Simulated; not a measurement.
# Te4Au3I4, PBE: a self-consistent calculation at fixed positions

Program: an electronic-structure code (development build), plane waves with its own PAW datasets. The cell is a crystal's, with a point defect. It was generated, and needn't be a real material.

## Input

Lengths are in Å, energies in eV and positions fractional. Keys for the starting density, mixing and convergence are left out.

```yaml
crystal:
  lattice:
    - [7.54877, -0.066839, -0.016461]
    - [-0.069684, 7.607489, 0.035413]
    - [-2.11292, 0.05092, 7.033168]
  atoms:
    - { symbol: Te, position: [0.673127, 0.112117, 0.043593] }
    - { symbol: Te, position: [0.319498, 0.63657, 0.483935] }
    - { symbol: Te, position: [0.282121, 0.854445, 0.01643] }
    - { symbol: Te, position: [0.661732, 0.358489, 0.4605] }
    - { symbol: Au, position: [0.463706, 0.120678, 0.247171] }
    - { symbol: Au, position: [0.528392, 0.8388, 0.763767] }
    - { symbol: Au, position: [0.466574, 0.357812, 0.700368] }
    - { symbol: I, position: [0.168418, 0.074757, 0.423938] }
    - { symbol: I, position: [0.866859, 0.613778, 0.151964] }
    - { symbol: I, position: [0.784615, 0.895845, 0.591118] }
    - { symbol: I, position: [0.181563, 0.426004, 0.871419] }
kpoints:
  mp_grid: { grid: [3, 3, 3], shift: [0.5, 0.5, 0.0] }
magnetization:
  spin_polarized: false
scf:
  occupations: { method: fermi_dirac }
  lower_state_search: "off"
hamiltonian:
  pseudopotentials: { kind: paw }
  xc: pbe
basis:
  ecutwfc: 420
```

## Result

- Free energy: -97418.3228 eV per cell, -8856.2112 eV per atom (its zero depends on the PAW datasets)
- Energy extrapolated to zero smearing: -97418.2134 eV per cell
- Valence electrons: 189
- k-points at the start of the run: 14
- Spin: not polarised

Electrons near each atom are the smooth valence density's integral over a sphere (radii in Å: Te 1.40, Au 1.40, I 1.40). The spheres may overlap, only waves up to 11 Å⁻¹ are summed, and the values aren't ionic charges.

| Atom | Electrons |
|---|---|
| Te 1 | 14.01 |
| Te 2 | 13.91 |
| Te 3 | 13.88 |
| Te 4 | 14.02 |
| Au 5 | 17.96 |
| Au 6 | 17.76 |
| Au 7 | 17.78 |
| I 8 | 15.01 |
| I 9 | 14.98 |
| I 10 | 15.04 |
| I 11 | 15.00 |

Long-wave Fourier components of the smooth valence density, as its integral over the cell times exp(-iG·r), in electrons:

| h k l | d, Å | Re | Im |
|---|---|---|---|
| 0 1 0 | 7.606 | 12.7 | -3.33 |
| 1 0 0 | 7.224 | -46.3 | -7.49 |
| 0 0 1 | 7.028 | -10.5 | 5.93 |
| 1 0 -1 | 5.977 | 3.00 | 13.5 |
| 1 -1 0 | 5.277 | -13.0 | -8.68 |
| 1 1 0 | 5.200 | -10.8 | 20.9 |
| 0 1 1 | 5.186 | -8.15 | -6.98 |
| 0 1 -1 | 5.138 | 13.2 | 19.7 |
| 1 -1 -1 | 4.746 | 11.8 | -16.9 |
| 1 1 -1 | 4.655 | -15.1 | -1.80 |
| 1 0 1 | 4.436 | 11.6 | -17.5 |
| 1 -1 1 | 3.837 | -75.0 | 22.4 |
| 1 1 1 | 3.827 | -34.8 | 5.21 |
| 0 2 0 | 3.803 | 5.85 | 11.4 |

This state isn't known to be the ground state.
